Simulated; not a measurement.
# Ba3Cd2Sb4, a composed functional: a self-consistent calculation at fixed positions

Program: an electronic-structure code (development build), plane waves with its own PAW datasets. The cell matches entry 4306710 of the Crystallography Open Database, at 1.034 times its volume per atom.

## Input

Lengths are in Å, energies in eV and positions fractional. Keys for the starting density, mixing and convergence are left out.

```yaml
crystal:
  lattice:
    - [0.0, 4.921316, 0.0]
    - [9.016144, -2.460658, 0.0]
    - [2.937067, 0.0, -7.192047]
  atoms:
    - { symbol: Ba, position: [0.14194, 0.28388, 0.40969] }
    - { symbol: Ba, position: [0.85806, 0.71612, 0.59031] }
    - { symbol: Ba, position: [0.0, 0.0, 0.0] }
    - { symbol: Cd, position: [0.33167, 0.66334, 0.97174] }
    - { symbol: Cd, position: [0.66833, 0.33666, 0.02826] }
    - { symbol: Sb, position: [0.20771, 0.41542, 0.80346] }
    - { symbol: Sb, position: [0.79229, 0.58458, 0.19654] }
    - { symbol: Sb, position: [0.49775, 0.9955, 0.68486] }
    - { symbol: Sb, position: [0.50225, 0.0045, 0.31514] }
kpoints:
  mp_grid: { grid: [2, 1, 2], shift: [0, 0, 0] }
magnetization:
  spin_polarized: false
scf:
  occupations: { method: fermi_dirac, width: 0.0462 }
hamiltonian:
  pseudopotentials: { kind: paw }
  xc:
    exchange: pbe
    correlation: pbe
    exx: { coeff: 0.184, omega: 0.143 }
basis:
  ecutwfc: 420
```

## Result

The hybrid ran on the mesh above. Its free energy and density were then corrected to a 4×2×3 mesh, by adding the change that a PBE run showed between the two meshes.

- Free energy: -60331.8833 eV per cell, -6703.5426 eV per atom (its zero depends on the PAW datasets)
- Valence electrons: 130
- k-points at the start of the run: 4
- Spin: not polarised

Electrons near each atom are the smooth valence density's integral over a sphere (radii in Å: Ba 1.40, Cd 1.40, Sb 1.40). The spheres may overlap, only waves up to 11 Å⁻¹ are summed, and the values aren't ionic charges.

| Atom | Electrons |
|---|---|
| Ba 1 | 7.33 |
| Ba 2 | 7.33 |
| Ba 3 | 7.37 |
| Cd 4 | 18.69 |
| Cd 5 | 18.69 |
| Sb 6 | 13.16 |
| Sb 7 | 13.16 |
| Sb 8 | 13.15 |
| Sb 9 | 13.15 |

Long-wave Fourier components of the smooth valence density, as its integral over the cell times exp(-iG·r), in electrons:

| h k l | d, Å | Re | Im |
|---|---|---|---|
| 0 1 0 | 8.347 | -10.9 | 0.00 |
| 0 0 1 | 7.192 | 29.0 | 0.00 |
| 0 1 1 | 6.886 | -27.9 | 0.00 |
| 1 0 0 | 4.721 | -20.1 | 0.00 |
| 1 -1 0 | 4.721 | -20.1 | 0.00 |
| 0 1 -1 | 4.648 | -24.4 | 0.00 |
| 0 2 1 | 4.404 | -18.5 | 0.00 |
| 0 2 0 | 4.173 | 13.8 | 0.00 |
| 1 0 1 | 4.155 | 16.2 | 0.00 |
| 1 -1 -1 | 4.155 | 16.2 | 0.00 |
| 0 1 2 | 3.878 | -4.57 | 0.00 |
| 1 0 -1 | 3.766 | -25.1 | 0.00 |
| 1 -1 1 | 3.766 | -25.1 | 0.00 |
| 1 1 0 | 3.687 | -8.79 | 0.00 |

This state isn't known to be the ground state.
